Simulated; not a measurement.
# B3LiCa4N6, PBE: a self-consistent calculation at fixed positions

Program: an electronic-structure code (development build), plane waves with its own PAW datasets. The cell is strained, with displaced atoms. It was generated, and needn't be a real material.

## Input

Lengths are in Å, energies in eV and positions fractional. Keys for the starting density, mixing and convergence are left out.

```yaml
crystal:
  lattice:
    - [-3.503332, 3.446734, 3.45388]
    - [3.414644, -3.564948, 3.483406]
    - [3.549182, 3.610799, -3.572094]
  atoms:
    - { symbol: B, position: [0.993934, 0.49186, 0.501546] }
    - { symbol: B, position: [0.482127, 0.000625, 0.502851] }
    - { symbol: B, position: [0.502901, 0.47927, 0.997969] }
    - { symbol: Li, position: [0.977412, 0.992567, 0.992519] }
    - { symbol: Ca, position: [0.479835, 0.494796, 0.505069] }
    - { symbol: Ca, position: [0.498228, 0.007661, 0.990878] }
    - { symbol: Ca, position: [0.986414, 0.989957, 0.493994] }
    - { symbol: Ca, position: [0.007282, 0.511074, 0.021449] }
    - { symbol: "N", position: [0.016515, 0.329248, 0.319587] }
    - { symbol: "N", position: [0.287132, 0.986365, 0.298641] }
    - { symbol: "N", position: [0.996671, 0.686175, 0.691308] }
    - { symbol: "N", position: [0.679141, 0.005447, 0.697354] }
    - { symbol: "N", position: [0.317253, 0.296865, 0.00514] }
    - { symbol: "N", position: [0.695608, 0.698489, 0.011206] }
kpoints:
  mp_grid: { grid: [4, 4, 4], shift: [0.5, 0.0, 0.5] }
magnetization:
  spin_polarized: false
scf:
  occupations: { method: fermi_dirac }
  lower_state_search: "off"
hamiltonian:
  pseudopotentials: { kind: paw }
  xc: pbe
basis:
  ecutwfc: 420
```

## Result

- Free energy: -10259.1906 eV per cell, -732.7993 eV per atom (its zero depends on the PAW datasets)
- Energy extrapolated to zero smearing: -10259.1906 eV per cell
- Valence electrons: 82
- k-points at the start of the run: 32
- Spin: not polarised

Electrons near each atom are the smooth valence density's integral over a sphere (radii in Å: B 1.15, Li 1.40, Ca 1.40, N 1.02). The spheres may overlap, only waves up to 11 Å⁻¹ are summed, and the values aren't ionic charges.

| Atom | Electrons |
|---|---|
| B 1 | 4.72 |
| B 2 | 4.32 |
| B 3 | 4.45 |
| Li 4 | 3.41 |
| Ca 5 | 8.62 |
| Ca 6 | 8.63 |
| Ca 7 | 8.56 |
| Ca 8 | 8.62 |
| N 9 | 5.22 |
| N 10 | 5.11 |
| N 11 | 5.13 |
| N 12 | 5.10 |
| N 13 | 5.17 |
| N 14 | 5.07 |

Long-wave Fourier components of the smooth valence density, as its integral over the cell times exp(-iG·r), in electrons:

| h k l | d, Å | Re | Im |
|---|---|---|---|
| 0 1 -1 | 5.029 | 3.15 | -1.53 |
| 0 0 1 | 4.986 | 2.94 | -0.81 |
| 1 0 -1 | 4.975 | 2.65 | 3.21 |
| 1 -1 0 | 4.925 | 2.36 | -0.89 |
| 1 0 0 | 4.864 | 3.01 | -1.08 |
| 0 1 0 | 4.852 | 2.67 | 0.53 |
| 1 -1 1 | 3.527 | -8.76 | -2.24 |
| 1 -1 -1 | 3.481 | -8.39 | -1.38 |
| 1 1 -1 | 3.466 | -8.77 | -0.29 |
| 0 1 -2 | 2.923 | -9.52 | -3.21 |
| 1 1 -2 | 2.904 | -9.01 | 1.03 |
| 1 0 -2 | 2.899 | -9.36 | 0.31 |
| 1 -2 1 | 2.873 | -8.78 | -0.41 |
| 2 -1 -1 | 2.843 | -10.4 | 0.36 |

This state isn't known to be the ground state.
